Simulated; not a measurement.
# Tl2Sb2O8, PBEsol: a self-consistent calculation at fixed positions

Program: an electronic-structure code (development build), plane waves with its own PAW datasets. The cell is a known structure type with other elements put in, then strained and with its atoms displaced. It was generated, and needn't be a real material.

## Input

Lengths are in Å, energies in eV and positions fractional. Keys for the starting density, mixing and convergence are left out.

```yaml
crystal:
  lattice:
    - [-0.010599, 5.102388, -0.089154]
    - [5.445836, -0.011845, 0.023662]
    - [-1.615344, 2.660668, -6.002643]
  atoms:
    - { symbol: Tl, position: [0.773789, 0.746908, 0.495252] }
    - { symbol: Tl, position: [0.245374, 0.262064, 0.503685] }
    - { symbol: Sb, position: [0.003302, 0.991439, 0.991647] }
    - { symbol: Sb, position: [0.504693, 0.488862, 0.988275] }
    - { symbol: O, position: [0.000966, 0.968622, 0.687096] }
    - { symbol: O, position: [0.179589, 0.515484, 0.309937] }
    - { symbol: O, position: [0.013127, 0.031925, 0.304491] }
    - { symbol: O, position: [0.805038, 0.457768, 0.696252] }
    - { symbol: O, position: [0.348989, 0.186042, 0.884088] }
    - { symbol: O, position: [0.737376, 0.311791, 0.110674] }
    - { symbol: O, position: [0.633866, 0.807307, 0.120637] }
    - { symbol: O, position: [0.261289, 0.675344, 0.890072] }
kpoints:
  mp_grid: { grid: [4, 4, 3], shift: [0.5, 0.0, 0.0] }
magnetization:
  spin_polarized: false
scf:
  occupations: { method: cold, width: 0.1348 }
  lower_state_search: "off"
hamiltonian:
  pseudopotentials: { kind: paw }
  xc: pbesol
basis:
  ecutwfc: 420
```

## Result

- Free energy: -39884.3230 eV per cell, -3323.6936 eV per atom (its zero depends on the PAW datasets)
- Energy extrapolated to zero smearing: -39884.3320 eV per cell
- Valence electrons: 104
- k-points at the start of the run: 24
- Spin: not polarised

Electrons near each atom are the smooth valence density's integral over a sphere (radii in Å: Tl 1.40, Sb 1.40, O 0.95). The spheres may overlap, only waves up to 11 Å⁻¹ are summed, and the values aren't ionic charges.

| Atom | Electrons |
|---|---|
| Tl 1 | 11.15 |
| Tl 2 | 11.11 |
| Sb 3 | 13.63 |
| Sb 4 | 13.89 |
| O 5 | 5.60 |
| O 6 | 5.60 |
| O 7 | 5.55 |
| O 8 | 5.68 |
| O 9 | 5.71 |
| O 10 | 5.65 |
| O 11 | 5.64 |
| O 12 | 5.69 |

Long-wave Fourier components of the smooth valence density, as its integral over the cell times exp(-iG·r), in electrons:

| h k l | d, Å | Re | Im |
|---|---|---|---|
| 0 0 1 | 5.948 | 12.7 | 1.31 |
| 0 1 0 | 5.251 | -1.42 | -1.20 |
| 1 0 1 | 4.748 | -9.31 | -0.27 |
| 1 0 0 | 4.629 | 9.03 | -0.62 |
| 0 1 -1 | 4.586 | -0.57 | 0.29 |
| 1 -1 1 | 3.713 | 11.1 | 0.04 |
| 1 1 0 | 3.674 | 11.0 | 1.13 |
| 0 1 1 | 3.503 | 0.99 | -0.50 |
| 1 1 1 | 3.357 | 33.9 | 1.43 |
| 1 -1 0 | 3.300 | 33.8 | -1.87 |
| 1 0 2 | 3.185 | 12.6 | -0.23 |
| 1 0 -1 | 3.078 | -13.2 | 0.34 |
| 1 -1 2 | 3.019 | 24.8 | 0.62 |
| 0 0 2 | 2.974 | 19.7 | 2.15 |

This state isn't known to be the ground state.
